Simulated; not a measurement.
# Sn2Rb4Au7, a composed functional: a self-consistent calculation at fixed positions

Program: an electronic-structure code (development build), plane waves with its own PAW datasets. The cell is disordered. It was generated, and needn't be a real material.

## Input

Lengths are in Å, energies in eV and positions fractional. Keys for the starting density, mixing and convergence are left out.

```yaml
crystal:
  lattice:
    - [8.185647, 0.660332, 1.463386]
    - [0.081105, 6.82215, 0.572501]
    - [0.25131, -1.728891, 7.025753]
  atoms:
    - { symbol: Sn, position: [0.345956, 0.278879, 0.141511] }
    - { symbol: Sn, position: [0.013083, 0.619074, 0.497052] }
    - { symbol: Rb, position: [0.39252, 0.873485, 0.817905] }
    - { symbol: Rb, position: [0.711708, 0.158801, 0.353023] }
    - { symbol: Au, position: [0.369513, 0.967727, 0.345072] }
    - { symbol: Au, position: [0.186932, 0.659325, 0.141033] }
    - { symbol: Au, position: [0.375629, 0.585329, 0.421895] }
    - { symbol: Au, position: [0.659513, 0.17263, 0.915598] }
    - { symbol: Au, position: [0.019087, 0.329872, 0.109318] }
    - { symbol: Au, position: [0.375063, 0.32271, 0.678337] }
    - { symbol: Au, position: [0.688217, 0.682041, 0.445796] }
    - { symbol: Rb, position: [0.030319, 0.137383, 0.661588] }
    - { symbol: Rb, position: [0.841235, 0.705976, 0.955782] }
kpoints:
  mp_grid: { grid: [3, 3, 3], shift: [0.0, 0.0, 0.0] }
magnetization:
  spin_polarized: false
scf:
  occupations: { method: fermi_dirac }
  lower_state_search: "off"
hamiltonian:
  pseudopotentials: { kind: paw }
  xc:
    exchange: { pbe: { weight: 1.0, kappa: 0.919, mu: 0.1194 } }
    correlation: lda
basis:
  ecutwfc: 420
```

## Result

- Free energy: -116539.3913 eV per cell, -8964.5686 eV per atom (its zero depends on the PAW datasets)
- Energy extrapolated to zero smearing: -116539.3176 eV per cell
- Valence electrons: 197
- k-points at the start of the run: 14
- Spin: not polarised

Electrons near each atom are the smooth valence density's integral over a sphere (radii in Å: Sn 1.40, Rb 1.40, Au 1.40). The spheres may overlap, only waves up to 11 Å⁻¹ are summed, and the values aren't ionic charges.

| Atom | Electrons |
|---|---|
| Sn 1 | 12.25 |
| Sn 2 | 12.20 |
| Rb 3 | 7.52 |
| Rb 4 | 7.50 |
| Au 5 | 17.80 |
| Au 6 | 17.85 |
| Au 7 | 17.88 |
| Au 8 | 17.82 |
| Au 9 | 17.83 |
| Au 10 | 17.75 |
| Au 11 | 17.79 |
| Rb 12 | 7.50 |
| Rb 13 | 7.48 |

Long-wave Fourier components of the smooth valence density, as its integral over the cell times exp(-iG·r), in electrons:

| h k l | d, Å | Re | Im |
|---|---|---|---|
| 1 0 0 | 8.118 | -19.6 | -28.8 |
| 0 0 1 | 6.998 | -12.4 | -28.9 |
| 0 1 0 | 6.697 | -21.3 | -6.61 |
| 1 0 1 | 5.938 | 1.14 | -1.47 |
| 1 1 0 | 5.557 | -16.6 | 19.0 |
| 0 1 -1 | 5.343 | -7.98 | -43.3 |
| 1 -1 0 | 4.848 | -17.1 | 7.04 |
| 1 0 -1 | 4.832 | 36.6 | 8.96 |
| 1 -1 1 | 4.562 | -16.5 | 23.7 |
| 0 1 1 | 4.455 | 27.7 | -20.3 |
| 1 1 -1 | 4.370 | 12.9 | 9.66 |
| 1 1 1 | 4.334 | -10.4 | 18.3 |
| 2 0 0 | 4.059 | -7.90 | 20.0 |
| 2 0 1 | 3.874 | -4.71 | -9.07 |

This state isn't known to be the ground state.
